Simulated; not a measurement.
# HoLi2Pb, PBE +U: a self-consistent calculation at fixed positions

Program: an electronic-structure code (development build), plane waves with its own PAW datasets. The cell is a known structure type with other elements put in, then strained and with its atoms displaced. It was generated, and needn't be a real material.

## Input

Lengths are in Å, energies in eV and positions fractional. Keys for the starting density, mixing and convergence are left out.

```yaml
crystal:
  lattice:
    - [-0.110485, 3.360193, 3.52051]
    - [3.421783, 0.050078, 3.359946]
    - [3.472108, 3.249954, -0.000246]
  atoms:
    - { symbol: Ho, position: [0.62485, 0.822057, 0.709659], spin: 4.0 }
    - { symbol: Li, position: [0.298154, 0.286235, 0.227809], spin: 0.0 }
    - { symbol: Pb, position: [0.004628, 0.928458, 0.090175], spin: 0.0 }
    - { symbol: Li, position: [0.545482, 0.563922, 0.434051], spin: 0.0 }
kpoints:
  mp_grid: { grid: [5, 5, 5], shift: [0.5, 0.5, 0.0] }
magnetization:
  spin_polarized: true
scf:
  occupations: { method: fermi_dirac }
hamiltonian:
  pseudopotentials: { kind: paw }
  xc: pbe
  hubbard:
    projectors: all-electron-ortho-atomic
    sites: [{ species: Ho, l: f, u_eff: 6.15 }]
basis:
  ecutwfc: 420
```

## Result

- Free energy: -23632.8811 eV per cell, -5908.2203 eV per atom (its zero depends on the PAW datasets)
- Energy extrapolated to zero smearing: -23632.8680 eV per cell
- Valence electrons: 41
- k-points at the start of the run: 63
- Spin: collinear
- Total spin moment of the cell: about 3.0 μB

Electrons near each atom are the smooth valence density's integral over a sphere (radii in Å: Ho 1.40, Li 1.40, Pb 1.40). The spheres may overlap, only waves up to 11 Å⁻¹ are summed, and the values aren't ionic charges. The spin moments are the program's own, from other spheres that don't overlap.

| Atom | Electrons | Spin moment, μB |
|---|---|---|
| Ho 1 | 19.32 | 3.01 |
| Li 2 | 2.92 | 0.00 |
| Pb 3 | 12.41 | 0.00 |
| Li 4 | 2.82 | 0.00 |

Eigenvalues of the Hubbard occupation matrices (spin up; spin down):

- Ho 1 4f: 0.99 0.99 0.99 1.00 1.00 1.00 1.00; 0.00 0.00 0.00 0.97 0.98 0.98 0.99

Long-wave Fourier components of the smooth valence density, as its integral over the cell times exp(-iG·r), in electrons:

| h k l | d, Å | Re | Im |
|---|---|---|---|
| 1 0 0 | 4.076 | -4.36 | 9.61 |
| 1 1 1 | 3.910 | 17.0 | -12.0 |
| 0 0 1 | 3.899 | 2.38 | 7.20 |
| 0 1 0 | 3.830 | 13.0 | 17.0 |
| 0 1 1 | 3.499 | -6.10 | 2.14 |
| 1 1 0 | 3.435 | -6.44 | -1.64 |
| 1 0 1 | 3.277 | -0.51 | -16.5 |
| 1 0 -1 | 2.509 | 18.0 | 7.24 |
| 2 1 1 | 2.429 | 10.5 | 8.53 |
| 1 -1 0 | 2.411 | 12.0 | 8.46 |
| 1 2 1 | 2.397 | 19.3 | 1.30 |
| 1 1 2 | 2.373 | 14.9 | 4.65 |
| 0 1 -1 | 2.317 | 13.8 | -4.44 |
| 1 -1 -1 | 2.140 | 12.0 | -3.37 |

This state isn't known to be the ground state. An open f shell has many self-consistent states, and a run often ends in a higher one.
